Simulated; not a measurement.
# Co2SnSc, a composed functional: a self-consistent calculation at fixed positions

Program: an electronic-structure code (development build), plane waves with its own PAW datasets. The cell is a crystal's, with a point defect. It was generated, and needn't be a real material.

## Input

Lengths are in Å, energies in eV and positions fractional. Keys for the starting density, mixing and convergence are left out.

```yaml
crystal:
  lattice:
    - [0.013342, 3.045416, 3.046192]
    - [3.030492, -0.014954, 3.074488]
    - [3.118621, 3.161841, -0.103083]
  atoms:
    - { symbol: Co, position: [0.250774, 0.292577, 0.253142] }
    - { symbol: Sn, position: [0.725339, 0.743584, 0.767459] }
    - { symbol: Sc, position: [0.4779, 0.536026, 0.520042] }
    - { symbol: Co, position: [0.958417, 0.975757, 0.014252] }
kpoints:
  mp_grid: { grid: [5, 5, 5], shift: [0.0, 0.5, 0.5] }
magnetization:
  spin_polarized: false
scf:
  occupations: { method: fermi_dirac }
  lower_state_search: "off"
hamiltonian:
  pseudopotentials: { kind: paw }
  xc: { exchange: rpbe, correlation: pbe }
basis:
  ecutwfc: 420
```

## Result

- Free energy: -18434.2541 eV per cell, -4608.5635 eV per atom (its zero depends on the PAW datasets)
- Energy extrapolated to zero smearing: -18434.1373 eV per cell
- Valence electrons: 59
- k-points at the start of the run: 63
- Spin: not polarised

Electrons near each atom are the smooth valence density's integral over a sphere (radii in Å: Co 1.39, Sn 1.40, Sc 1.40). The spheres may overlap, only waves up to 11 Å⁻¹ are summed, and the values aren't ionic charges.

| Atom | Electrons |
|---|---|
| Co 1 | 16.67 |
| Sn 2 | 12.63 |
| Sc 3 | 10.00 |
| Co 4 | 16.75 |

Long-wave Fourier components of the smooth valence density, as the integral over the cell of the density times exp(-iG·r), in electrons:

| h k l | d, Å | Re | Im |
|---|---|---|---|
| 0 0 1 | 3.694 | 7.17 | -4.64 |
| 0 1 0 | 3.556 | 2.42 | -0.13 |
| 1 1 1 | 3.535 | 10.6 | 9.73 |
| 1 0 0 | 3.514 | 4.49 | -1.95 |
| 1 1 0 | 3.109 | -2.33 | 6.46 |
| 1 0 1 | 3.108 | -2.02 | 2.24 |
| 0 1 1 | 3.066 | -1.72 | 2.77 |
| 0 1 -1 | 2.245 | 31.0 | 0.36 |
| 1 1 2 | 2.219 | 30.3 | -2.43 |
| 1 0 -1 | 2.209 | 30.3 | 6.46 |
| 1 2 1 | 2.158 | 27.4 | -1.92 |
| 2 1 1 | 2.154 | 28.1 | 3.66 |
| 1 -1 0 | 2.148 | 29.8 | 6.00 |
| 1 0 2 | 1.915 | 5.43 | 5.47 |

This state isn't known to be the ground state. Spin polarisation was switched off, and a magnetic state may lie much lower.
